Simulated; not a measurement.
# HgSb2F12, PBE: a self-consistent calculation at fixed positions

Program: an electronic-structure code (development build), plane waves with its own PAW datasets. The cell is a known structure type with other elements put in, at an estimated volume. It was generated, and needn't be a real material.

## Input

Lengths are in Å, energies in eV and positions fractional. Keys for the starting density, mixing and convergence are left out.

```yaml
crystal:
  lattice:
    - [5.245303, 0.0, 0.0]
    - [2.294669, 4.986672, 0.0]
    - [0.150762, 2.314199, 8.504258]
  atoms:
    - { symbol: Hg, position: [0.5, 0.5, 0.5] }
    - { symbol: Sb, position: [0.73221, 0.01298, 0.234] }
    - { symbol: Sb, position: [0.26779, 0.98702, 0.766] }
    - { symbol: F, position: [0.3479, 0.2279, 0.2258] }
    - { symbol: F, position: [0.6521, 0.7721, 0.7742] }
    - { symbol: F, position: [0.7739, 0.2253, 0.3719] }
    - { symbol: F, position: [0.2261, 0.7747, 0.6281] }
    - { symbol: F, position: [0.6906, 0.773, 0.1338] }
    - { symbol: F, position: [0.3094, 0.227, 0.8662] }
    - { symbol: F, position: [0.7935, 0.2401, 0.0606] }
    - { symbol: F, position: [0.2065, 0.7599, 0.9394] }
    - { symbol: F, position: [0.6922, 0.7728, 0.431] }
    - { symbol: F, position: [0.3078, 0.2272, 0.569] }
    - { symbol: F, position: [0.1209, 0.792, 0.2899] }
    - { symbol: F, position: [0.8791, 0.208, 0.7101] }
kpoints:
  mp_grid: { grid: [4, 4, 2], shift: [0.0, 0.0, 0.0] }
magnetization:
  spin_polarized: false
scf:
  occupations: { method: fermi_dirac, width: 0.0176 }
  lower_state_search: "off"
hamiltonian:
  pseudopotentials: { kind: paw }
  xc: pbe
basis:
  ecutwfc: 420
```

## Result

- Free energy: -36479.8140 eV per cell, -2431.9876 eV per atom (its zero depends on the PAW datasets)
- Energy extrapolated to zero smearing: -36479.8140 eV per cell
- Valence electrons: 134
- k-points at the start of the run: 20
- Spin: not polarised

Electrons near each atom are the smooth valence density's integral over a sphere (radii in Å: Hg 1.40, Sb 1.40, F 0.96). The spheres may overlap, only waves up to 11 Å⁻¹ are summed, and the values aren't ionic charges.

| Atom | Electrons |
|---|---|
| Hg 1 | 18.55 |
| Sb 2 | 14.48 |
| Sb 3 | 14.48 |
| F 4 | 6.74 |
| F 5 | 6.74 |
| F 6 | 6.76 |
| F 7 | 6.76 |
| F 8 | 6.75 |
| F 9 | 6.75 |
| F 10 | 6.74 |
| F 11 | 6.74 |
| F 12 | 6.76 |
| F 13 | 6.76 |
| F 14 | 6.75 |
| F 15 | 6.75 |

Long-wave Fourier components of the smooth valence density, as its integral over the cell times exp(-iG·r), in electrons:

| h k l | d, Å | Re | Im |
|---|---|---|---|
| 0 0 1 | 8.504 | -17.0 | 0.00 |
| 0 1 0 | 4.812 | 18.0 | 0.00 |
| 0 1 1 | 4.757 | 15.1 | 0.00 |
| 1 0 0 | 4.742 | -20.5 | 0.00 |
| 1 1 0 | 4.462 | 14.8 | 0.00 |
| 1 0 -1 | 4.325 | -15.1 | 0.00 |
| 0 0 2 | 4.252 | -13.3 | 0.00 |
| 1 1 1 | 4.224 | 14.9 | 0.00 |
| 1 0 1 | 3.981 | 42.9 | 0.00 |
| 0 1 -1 | 3.784 | 16.3 | 0.00 |
| 1 1 -1 | 3.725 | -40.5 | 0.00 |
| 0 1 2 | 3.705 | -39.8 | 0.00 |
| 1 1 2 | 3.342 | 16.9 | 0.00 |
| 1 0 -2 | 3.331 | -15.8 | 0.00 |

This state isn't known to be the ground state.
